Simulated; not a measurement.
# KScO2, a composed functional: a self-consistent calculation at fixed positions

Program: an electronic-structure code (development build), plane waves with its own PAW datasets. The cell is a known structure type with other elements put in, at an estimated volume. It was generated, and needn't be a real material.

## Input

Lengths are in Å, energies in eV and positions fractional. Keys for the starting density, mixing and convergence are left out.

```yaml
crystal:
  lattice:
    - [3.47548, 0.0, 0.0]
    - [-1.73774, 3.009858, 0.0]
    - [0.0, -2.006568, 5.953467]
  atoms:
    - { symbol: K, position: [0.5, 0.0, 0.5] }
    - { symbol: Sc, position: [0.0, 0.0, 0.0] }
    - { symbol: O, position: [0.262, 0.524, 0.786] }
    - { symbol: O, position: [0.738, 0.476, 0.214] }
kpoints:
  mp_grid: { grid: [6, 6, 3], shift: [0.0, 0.5, 0.0] }
magnetization:
  spin_polarized: false
scf:
  occupations: { method: fermi_dirac, width: 0.0145 }
  lower_state_search: "off"
hamiltonian:
  pseudopotentials: { kind: paw }
  xc: { exchange: slater, correlation: pbe }
basis:
  ecutwfc: 420
```

## Result

- Free energy: -4642.1357 eV per cell, -1160.5339 eV per atom (its zero depends on the PAW datasets)
- Energy extrapolated to zero smearing: -4642.1357 eV per cell
- Valence electrons: 32
- k-points at the start of the run: 33
- Spin: not polarised

Electrons near each atom are the smooth valence density's integral over a sphere (radii in Å: K 1.40, Sc 1.40, O 0.95). The spheres may overlap, only waves up to 11 Å⁻¹ are summed, and the values aren't ionic charges.

| Atom | Electrons |
|---|---|
| K 1 | 7.95 |
| Sc 2 | 9.35 |
| O 3 | 5.49 |
| O 4 | 5.49 |

Long-wave Fourier components of the smooth valence density, as its integral over the cell times exp(-iG·r), in electrons:

| h k l | d, Å | Re | Im |
|---|---|---|---|
| 0 0 1 | 5.954 | 4.16 | 0.00 |
| 0 0 2 | 2.977 | 3.18 | 0.00 |
| 0 1 -1 | 2.968 | 0.43 | 0.00 |
| 1 0 0 | 2.968 | 0.43 | 0.00 |
| 1 -1 0 | 2.968 | 0.43 | 0.00 |
| 0 1 0 | 2.852 | 2.20 | 0.00 |
| 1 0 -1 | 2.852 | 2.20 | 0.00 |
| 1 -1 1 | 2.852 | 2.20 | 0.00 |
| 0 1 -2 | 2.496 | 16.8 | 0.00 |
| 1 0 1 | 2.496 | 16.8 | 0.00 |
| 1 -1 -1 | 2.496 | 16.8 | 0.00 |
| 0 1 1 | 2.302 | -1.46 | 0.00 |
| 1 0 -2 | 2.302 | -1.46 | 0.00 |
| 1 -1 2 | 2.302 | -1.46 | 0.00 |

This state isn't known to be the ground state.
